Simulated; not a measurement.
# TeRb2, a composed functional: a self-consistent calculation at fixed positions

Program: an electronic-structure code (development build), plane waves with its own PAW datasets. The cell is a known structure type with other elements put in, then strained and with its atoms displaced. It was generated, and needn't be a real material.

## Input

Lengths are in Å, energies in eV and positions fractional. Keys for the starting density, mixing and convergence are left out.

```yaml
crystal:
  lattice:
    - [0.04976, 4.201285, 4.144471]
    - [4.226945, 0.01373, 4.180501]
    - [4.260313, 4.270683, -0.019638]
  atoms:
    - { symbol: Te, position: [0.987212, 0.004971, 0.006132] }
    - { symbol: Rb, position: [0.247229, 0.247114, 0.25021] }
    - { symbol: Rb, position: [0.747962, 0.744901, 0.746994] }
kpoints:
  mp_grid: { grid: [4, 4, 4], shift: [0.5, 0.5, 0.0] }
magnetization:
  spin_polarized: false
scf:
  occupations: { method: fermi_dirac }
  lower_state_search: "off"
hamiltonian:
  pseudopotentials: { kind: paw }
  xc: { exchange: b88, correlation: pbe }
basis:
  ecutwfc: 420
```

## Result

- Free energy: -13564.4699 eV per cell, -4521.4900 eV per atom (its zero depends on the PAW datasets)
- Energy extrapolated to zero smearing: -13564.4699 eV per cell
- Valence electrons: 34
- k-points at the start of the run: 32
- Spin: not polarised

Electrons near each atom are the smooth valence density's integral over a sphere (radii in Å: Te 1.40, Rb 1.40). The spheres may overlap, only waves up to 11 Å⁻¹ are summed, and the values aren't ionic charges.

| Atom | Electrons |
|---|---|
| Te 1 | 14.17 |
| Rb 2 | 7.47 |
| Rb 3 | 7.47 |

Long-wave Fourier components of the smooth valence density, as its integral over the cell times exp(-iG·r), in electrons:

| h k l | d, Å | Re | Im |
|---|---|---|---|
| 0 0 1 | 4.904 | 13.0 | -0.51 |
| 1 1 1 | 4.873 | 13.3 | 0.15 |
| 0 1 0 | 4.853 | 13.0 | -0.41 |
| 1 0 0 | 4.798 | 13.0 | 1.05 |
| 1 0 1 | 4.228 | 0.47 | 0.23 |
| 0 1 1 | 4.218 | 0.46 | -1.23 |
| 1 1 0 | 4.172 | 0.48 | 0.13 |
| 1 1 2 | 3.016 | 17.8 | 0.22 |
| 0 1 -1 | 2.990 | 17.6 | 0.20 |
| 1 2 1 | 2.972 | 17.5 | 0.42 |
| 1 0 -1 | 2.960 | 17.4 | 1.15 |
| 1 -1 0 | 2.957 | 17.4 | 0.95 |
| 2 1 1 | 2.950 | 17.3 | 1.36 |
| 1 0 2 | 2.568 | 8.07 | 0.03 |

This state isn't known to be the ground state.
